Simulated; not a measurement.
# O4PrBrBi2, r2SCAN: a self-consistent calculation at fixed positions

Program: an electronic-structure code (development build), plane waves with its own PAW datasets. The cell is a known structure type with other elements put in, at an estimated volume. It was generated, and needn't be a real material.

## Input

Lengths are in Å, energies in eV and positions fractional. Keys for the starting density, mixing and convergence are left out.

```yaml
crystal:
  lattice:
    - [3.98813, 0.0, 0.0]
    - [0.0, 3.98813, 0.0]
    - [0.0, 0.0, 9.162196]
  atoms:
    - { symbol: O, position: [0.5, 0.0, 0.839] }
    - { symbol: O, position: [0.0, 0.5, 0.839] }
    - { symbol: O, position: [0.5, 0.0, 0.161] }
    - { symbol: O, position: [0.0, 0.5, 0.161] }
    - { symbol: Pr, position: [0.0, 0.0, 0.0] }
    - { symbol: Br, position: [0.0, 0.0, 0.5] }
    - { symbol: Bi, position: [0.5, 0.5, 0.7151] }
    - { symbol: Bi, position: [0.5, 0.5, 0.2849] }
kpoints:
  mp_grid: { grid: [5, 5, 2], shift: [0.5, 0.5, 0.0] }
magnetization:
  spin_polarized: false
scf:
  occupations: { method: fermi_dirac }
  lower_state_search: standard
hamiltonian:
  pseudopotentials: { kind: paw }
  xc: r2scan
basis:
  ecutwfc: 500
```

## Result

- Free energy: -36842.9825 eV per cell, -4605.3728 eV per atom (its zero depends on the PAW datasets)
- Energy extrapolated to zero smearing: -36842.7967 eV per cell
- Valence electrons: 74
- k-points at the start of the run: 26 (the crystal's symmetry wasn't imposed)
- Spin: not polarised

Electrons near each atom are the smooth valence density's integral over a sphere (radii in Å: O 0.95, Pr 1.40, Br 1.40, Bi 1.40). The spheres may overlap, only waves up to 11 Å⁻¹ are summed, and the values aren't ionic charges.

| Atom | Electrons |
|---|---|
| O 1 | 5.68 |
| O 2 | 5.68 |
| O 3 | 5.68 |
| O 4 | 5.68 |
| Pr 5 | 10.31 |
| Br 6 | 6.10 |
| Bi 7 | 12.62 |
| Bi 8 | 12.62 |

Long-wave Fourier components of the smooth valence density, as its integral over the cell times exp(-iG·r), in electrons:

| h k l | d, Å | Re | Im |
|---|---|---|---|
| 0 0 1 | 9.162 | 11.7 | 0.00 |
| 0 0 2 | 4.581 | -15.6 | 0.00 |
| 0 1 0 | 3.988 | -7.80 | 0.00 |
| 1 0 0 | 3.988 | -7.80 | 0.00 |
| 0 1 1 | 3.657 | 7.38 | 0.00 |
| 0 1 -1 | 3.657 | 7.38 | 0.00 |
| 1 0 1 | 3.657 | 7.38 | 0.00 |
| 1 0 -1 | 3.657 | 7.38 | 0.00 |
| 0 0 3 | 3.054 | -5.80 | 0.00 |
| 0 1 2 | 3.008 | 22.7 | 0.00 |
| 0 1 -2 | 3.008 | 22.7 | 0.00 |
| 1 0 2 | 3.008 | 22.7 | 0.00 |
| 1 0 -2 | 3.008 | 22.7 | 0.00 |
| 1 1 0 | 2.820 | 4.88 | 0.00 |

This state isn't known to be the ground state.
